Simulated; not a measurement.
# Bi2O4BrFe, PBE: a self-consistent calculation at fixed positions

Program: an electronic-structure code (development build), plane waves with its own PAW datasets. The cell is a known structure type with other elements put in, at an estimated volume. It was generated, and needn't be a real material.

## Input

Lengths are in Å, energies in eV and positions fractional. Keys for the starting density, mixing and convergence are left out.

```yaml
crystal:
  lattice:
    - [3.791056, 0.0, 0.0]
    - [0.0, 3.791056, 0.0]
    - [0.0, 0.0, 8.97918]
  atoms:
    - { symbol: Bi, position: [0.5, 0.5, 0.7285] }
    - { symbol: Bi, position: [0.5, 0.5, 0.2715] }
    - { symbol: O, position: [0.5, 0.0, 0.85] }
    - { symbol: O, position: [0.0, 0.5, 0.85] }
    - { symbol: O, position: [0.5, 0.0, 0.15] }
    - { symbol: O, position: [0.0, 0.5, 0.15] }
    - { symbol: Br, position: [0.0, 0.0, 0.5] }
    - { symbol: Fe, position: [0.0, 0.0, 0.0] }
kpoints:
  mp_grid: { grid: [5, 5, 2], shift: [0.5, 0.5, 0.0] }
magnetization:
  spin_polarized: false
scf:
  occupations: { method: fermi_dirac }
  lower_state_search: "off"
hamiltonian:
  pseudopotentials: { kind: paw }
  xc: pbe
basis:
  ecutwfc: 420
```

## Result

- Free energy: -34322.6620 eV per cell, -4290.3328 eV per atom (its zero depends on the PAW datasets)
- Energy extrapolated to zero smearing: -34322.5705 eV per cell
- Valence electrons: 77
- k-points at the start of the run: 12
- Spin: not polarised

Electrons near each atom are the smooth valence density's integral over a sphere (radii in Å: Bi 1.40, O 0.95, Br 1.40, Fe 1.40). The spheres may overlap, only waves up to 11 Å⁻¹ are summed, and the values aren't ionic charges.

| Atom | Electrons |
|---|---|
| Bi 1 | 12.84 |
| Bi 2 | 12.84 |
| O 3 | 5.61 |
| O 4 | 5.61 |
| O 5 | 5.61 |
| O 6 | 5.61 |
| Br 7 | 6.10 |
| Fe 8 | 15.00 |

Long-wave Fourier components of the smooth valence density, as its integral over the cell times exp(-iG·r), in electrons:

| h k l | d, Å | Re | Im |
|---|---|---|---|
| 0 0 1 | 8.979 | 18.9 | 0.00 |
| 0 0 2 | 4.490 | -9.06 | 0.00 |
| 0 1 0 | 3.791 | -2.56 | 0.00 |
| 1 0 0 | 3.791 | -2.56 | 0.00 |
| 0 1 1 | 3.493 | 11.1 | 0.00 |
| 0 1 -1 | 3.493 | 11.1 | 0.00 |
| 1 0 1 | 3.493 | 11.1 | 0.00 |
| 1 0 -1 | 3.493 | 11.1 | 0.00 |
| 0 0 3 | 2.993 | -2.23 | 0.00 |
| 0 1 2 | 2.897 | 28.3 | 0.00 |
| 0 1 -2 | 2.897 | 28.3 | 0.00 |
| 1 0 2 | 2.897 | 28.3 | 0.00 |
| 1 0 -2 | 2.897 | 28.3 | 0.00 |
| 1 1 0 | 2.681 | 10.2 | 0.00 |

This state isn't known to be the ground state.
